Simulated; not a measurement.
# F6YCs2Na, a composed functional: a self-consistent calculation at fixed positions

Program: an electronic-structure code (development build), plane waves with its own PAW datasets. The cell is a known structure type with other elements put in, at an estimated volume, with no exact symmetry. It was generated, and needn't be a real material.

## Input

Lengths are in Å, energies in eV and positions fractional. Keys for the starting density, mixing and convergence are left out.

```yaml
crystal:
  lattice:
    - [-0.01690892, 4.49609956, 4.71143637]
    - [4.40867137, 0.02240189, 4.67212455]
    - [4.43021629, 4.47833366, 0.00085698]
  atoms:
    - { symbol: F, position: [0.769872, 0.267414, 0.247864] }
    - { symbol: F, position: [0.255464, 0.783619, 0.199713] }
    - { symbol: F, position: [0.245583, 0.735673, 0.755539] }
    - { symbol: F, position: [0.744345, 0.254684, 0.752047] }
    - { symbol: F, position: [0.277448, 0.267473, 0.7323] }
    - { symbol: F, position: [0.752145, 0.728494, 0.294169] }
    - { symbol: "Y", position: [0.005244, 0.004254, 0.998932] }
    - { symbol: Cs, position: [0.217876, 0.241651, 0.272316] }
    - { symbol: Cs, position: [0.760471, 0.745731, 0.761511] }
    - { symbol: Na, position: [0.521418, 0.464403, 0.494526] }
kpoints:
  mp_grid: { grid: [4, 4, 4], shift: [0.5, 0.5, 0.0] }
magnetization:
  spin_polarized: false
scf:
  occupations: { method: fermi_dirac }
  lower_state_search: "off"
hamiltonian:
  pseudopotentials: { kind: paw }
  xc:
    exchange: { pbe: { weight: 1.0, kappa: 0.69, mu: 0.1042 } }
    correlation: { pbe: { weight: 1.0, beta: 0.0786 } }
basis:
  ecutwfc: 420
```

## Result

- Free energy: -21131.4090 eV per cell, -2113.1409 eV per atom (its zero depends on the PAW datasets)
- Energy extrapolated to zero smearing: -21131.4090 eV per cell
- Valence electrons: 80
- k-points at the start of the run: 32
- Spin: not polarised

Electrons near each atom are the smooth valence density's integral over a sphere (radii in Å: F 0.96, Y 1.40, Cs 1.40, Na 1.40). The spheres may overlap, only waves up to 11 Å⁻¹ are summed, and the values aren't ionic charges.

| Atom | Electrons |
|---|---|
| F 1 | 6.70 |
| F 2 | 6.72 |
| F 3 | 6.67 |
| F 4 | 6.68 |
| F 5 | 6.66 |
| F 6 | 6.65 |
| Y 7 | 8.92 |
| Cs 8 | 6.70 |
| Cs 9 | 6.69 |
| Na 10 | 8.73 |

Long-wave Fourier components of the smooth valence density, as its integral over the cell times exp(-iG·r), in electrons:

| h k l | d, Å | Re | Im |
|---|---|---|---|
| 1 0 0 | 5.255 | 1.29 | 0.96 |
| 1 1 1 | 5.230 | -2.79 | -1.16 |
| 0 0 1 | 5.229 | -0.39 | 0.42 |
| 0 1 0 | 5.197 | -1.31 | -2.12 |
| 1 1 0 | 4.691 | 17.1 | -2.20 |
| 1 0 1 | 4.476 | 17.2 | -5.50 |
| 0 1 1 | 4.428 | 16.9 | 2.24 |
| 2 1 1 | 3.253 | 7.82 | 1.12 |
| 1 0 -1 | 3.234 | 7.76 | -1.35 |
| 0 1 -1 | 3.224 | 9.01 | 4.06 |
| 1 2 1 | 3.207 | 7.84 | 3.74 |
| 1 1 2 | 3.150 | 7.42 | -3.75 |
| 1 -1 0 | 3.146 | 7.11 | -4.39 |
| 2 1 0 | 2.814 | 0.89 | -0.97 |

This state isn't known to be the ground state.
